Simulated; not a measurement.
# S4N4C4Ca2H, RPBE: a self-consistent calculation at fixed positions

Program: an electronic-structure code (development build), plane waves with its own PAW datasets. The cell is a crystal's, with a point defect. It was generated, and needn't be a real material.

## Input

Lengths are in Å, energies in eV and positions fractional. Keys for the starting density, mixing and convergence are left out.

```yaml
crystal:
  lattice:
    - [4.84814, 3.332661, 0.020121]
    - [4.857902, -3.347276, 0.002498]
    - [0.095181, -0.021763, -8.088913]
  atoms:
    - { symbol: S, position: [0.733417, 0.854925, 0.318056] }
    - { symbol: S, position: [0.14305, 0.253652, 0.17309] }
    - { symbol: S, position: [0.248433, 0.149311, 0.675282] }
    - { symbol: S, position: [0.860209, 0.748154, 0.823313] }
    - { symbol: "N", position: [0.767114, 0.344719, 0.553154] }
    - { symbol: "N", position: [0.661623, 0.230391, 0.947283] }
    - { symbol: "N", position: [0.22991, 0.657956, 0.453027] }
    - { symbol: "N", position: [0.33991, 0.776541, 0.041866] }
    - { symbol: C, position: [0.97905, 0.256513, 0.603356] }
    - { symbol: C, position: [0.738812, 0.016019, 0.903649] }
    - { symbol: C, position: [0.010612, 0.739158, 0.394964] }
    - { symbol: C, position: [0.263781, 0.97569, 0.10272] }
    - { symbol: Ca, position: [0.594849, 0.403824, 0.247602] }
    - { symbol: Ca, position: [0.406329, 0.596957, 0.755094] }
    - { symbol: H, position: [0.678263, 0.935242, 0.598148] }
kpoints:
  mp_grid: { grid: [4, 3, 3], shift: [0.0, 0.0, 0.5] }
magnetization:
  spin_polarized: false
scf:
  occupations: { method: cold, width: 0.0196 }
  lower_state_search: "off"
hamiltonian:
  pseudopotentials: { kind: paw }
  xc: rpbe
basis:
  ecutwfc: 420
```

## Result

- Free energy: -9833.9694 eV per cell, -655.5980 eV per atom (its zero depends on the PAW datasets)
- Energy extrapolated to zero smearing: -9833.9698 eV per cell
- Valence electrons: 81
- k-points at the start of the run: 19
- Spin: not polarised

Electrons near each atom are the smooth valence density's integral over a sphere (radii in Å: S 1.32, N 1.02, C 1.06, Ca 1.40, H 0.66). The spheres may overlap, only waves up to 11 Å⁻¹ are summed, and the values aren't ionic charges.

| Atom | Electrons |
|---|---|
| S 1 | 5.62 |
| S 2 | 5.66 |
| S 3 | 5.76 |
| S 4 | 5.67 |
| N 5 | 5.20 |
| N 6 | 5.19 |
| N 7 | 5.05 |
| N 8 | 5.26 |
| C 9 | 4.69 |
| C 10 | 4.63 |
| C 11 | 4.40 |
| C 12 | 4.70 |
| Ca 13 | 8.27 |
| Ca 14 | 8.28 |
| H 15 | 0.52 |

Long-wave Fourier components of the smooth valence density, as the integral over the cell of the density times exp(-iG·r), in electrons:

| h k l | d, Å | Re | Im |
|---|---|---|---|
| 0 0 1 | 8.089 | 0.00 | 0.88 |
| 0 1 0 | 5.510 | -4.18 | 0.40 |
| 1 0 0 | 5.495 | -5.72 | 0.99 |
| 1 1 0 | 4.853 | 14.1 | 0.03 |
| 0 1 1 | 4.575 | 6.46 | 0.27 |
| 1 0 1 | 4.548 | -6.99 | -0.61 |
| 1 0 -1 | 4.543 | -8.54 | -0.82 |
| 0 1 -1 | 4.533 | 8.67 | -0.23 |
| 1 1 1 | 4.179 | 0.69 | 0.02 |
| 1 1 -1 | 4.144 | 1.05 | -0.75 |
| 0 0 2 | 4.045 | -5.71 | -0.76 |
| 1 -1 0 | 3.340 | -1.02 | 0.83 |
| 0 1 2 | 3.276 | -5.44 | -0.55 |
| 1 0 2 | 3.259 | -4.44 | -0.46 |

This state isn't known to be the ground state.
